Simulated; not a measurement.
# Gd6Ge10, r2SCAN: a self-consistent calculation at fixed positions

Program: an electronic-structure code (development build), plane waves with its own PAW datasets. The cell is disordered. It was generated, and needn't be a real material.

## Input

Lengths are in Å, energies in eV and positions fractional. Keys for the starting density, mixing and convergence are left out.

```yaml
crystal:
  lattice:
    - [6.365736, 0.136528, -0.882509]
    - [0.301593, 8.08589, -0.824067]
    - [-0.993744, 1.034695, 6.957797]
  atoms:
    - { symbol: Gd, position: [0.39605, 0.282831, 0.827979] }
    - { symbol: Gd, position: [0.114778, 0.370369, 0.13875] }
    - { symbol: Gd, position: [0.057241, 0.555658, 0.531822] }
    - { symbol: Gd, position: [0.620039, 0.525469, 0.166909] }
    - { symbol: Gd, position: [0.037513, 0.767497, 0.027009] }
    - { symbol: Gd, position: [0.917911, 0.043219, 0.640997] }
    - { symbol: Ge, position: [0.457118, 0.775746, 0.861126] }
    - { symbol: Ge, position: [0.6832, 0.003986, 0.933333] }
    - { symbol: Ge, position: [0.702954, 0.649979, 0.696586] }
    - { symbol: Ge, position: [0.700814, 0.804799, 0.397161] }
    - { symbol: Ge, position: [0.356542, 0.993023, 0.046589] }
    - { symbol: Ge, position: [0.484683, 0.402016, 0.487134] }
    - { symbol: Ge, position: [0.825757, 0.364285, 0.749869] }
    - { symbol: Ge, position: [0.924704, 0.085205, 0.236293] }
    - { symbol: Ge, position: [0.257722, 0.858683, 0.527573] }
    - { symbol: Ge, position: [0.525731, 0.174772, 0.287792] }
kpoints:
  mp_grid: { grid: [3, 3, 3], shift: [0.5, 0.0, 0.0] }
magnetization:
  spin_polarized: false
scf:
  occupations: { method: fermi_dirac, width: 0.0106 }
  lower_state_search: standard
hamiltonian:
  pseudopotentials: { kind: paw }
  xc: r2scan
basis:
  ecutwfc: 500
```

## Result

- Free energy: -99058.1254 eV per cell, -6191.1328 eV per atom (its zero depends on the PAW datasets)
- Energy extrapolated to zero smearing: -99058.1229 eV per cell
- Valence electrons: 248
- k-points at the start of the run: 14
- Spin: not polarised

Electrons near each atom are the smooth valence density's integral over a sphere (radii in Å: Gd 1.40, Ge 1.40). The spheres may overlap, only waves up to 11 Å⁻¹ are summed, and the values aren't ionic charges.

| Atom | Electrons |
|---|---|
| Gd 1 | 16.03 |
| Gd 2 | 15.99 |
| Gd 3 | 15.97 |
| Gd 4 | 16.01 |
| Gd 5 | 15.95 |
| Gd 6 | 15.94 |
| Ge 7 | 13.33 |
| Ge 8 | 13.38 |
| Ge 9 | 13.24 |
| Ge 10 | 13.02 |
| Ge 11 | 13.28 |
| Ge 12 | 13.25 |
| Ge 13 | 13.23 |
| Ge 14 | 12.97 |
| Ge 15 | 12.93 |
| Ge 16 | 13.13 |

Long-wave Fourier components of the smooth valence density, as its integral over the cell times exp(-iG·r), in electrons:

| h k l | d, Å | Re | Im |
|---|---|---|---|
| 0 1 0 | 8.097 | 2.76 | 2.65 |
| 0 0 1 | 6.827 | 5.97 | 5.32 |
| 1 0 0 | 6.167 | -10.3 | 17.1 |
| 0 1 1 | 5.387 | 6.14 | -7.73 |
| 1 0 -1 | 5.365 | -3.74 | -7.50 |
| 1 1 0 | 5.122 | -2.66 | 6.38 |
| 0 1 -1 | 5.066 | 25.9 | -2.72 |
| 1 -1 0 | 4.715 | 7.22 | -6.32 |
| 1 1 -1 | 4.526 | -24.8 | -9.02 |
| 1 -1 -1 | 4.420 | -7.81 | 7.73 |
| 1 0 1 | 4.057 | -14.7 | -9.94 |
| 0 2 0 | 4.048 | 6.37 | 16.0 |
| 1 1 1 | 3.771 | -3.72 | -1.42 |
| 0 2 1 | 3.581 | -14.9 | -9.32 |

This state isn't known to be the ground state.
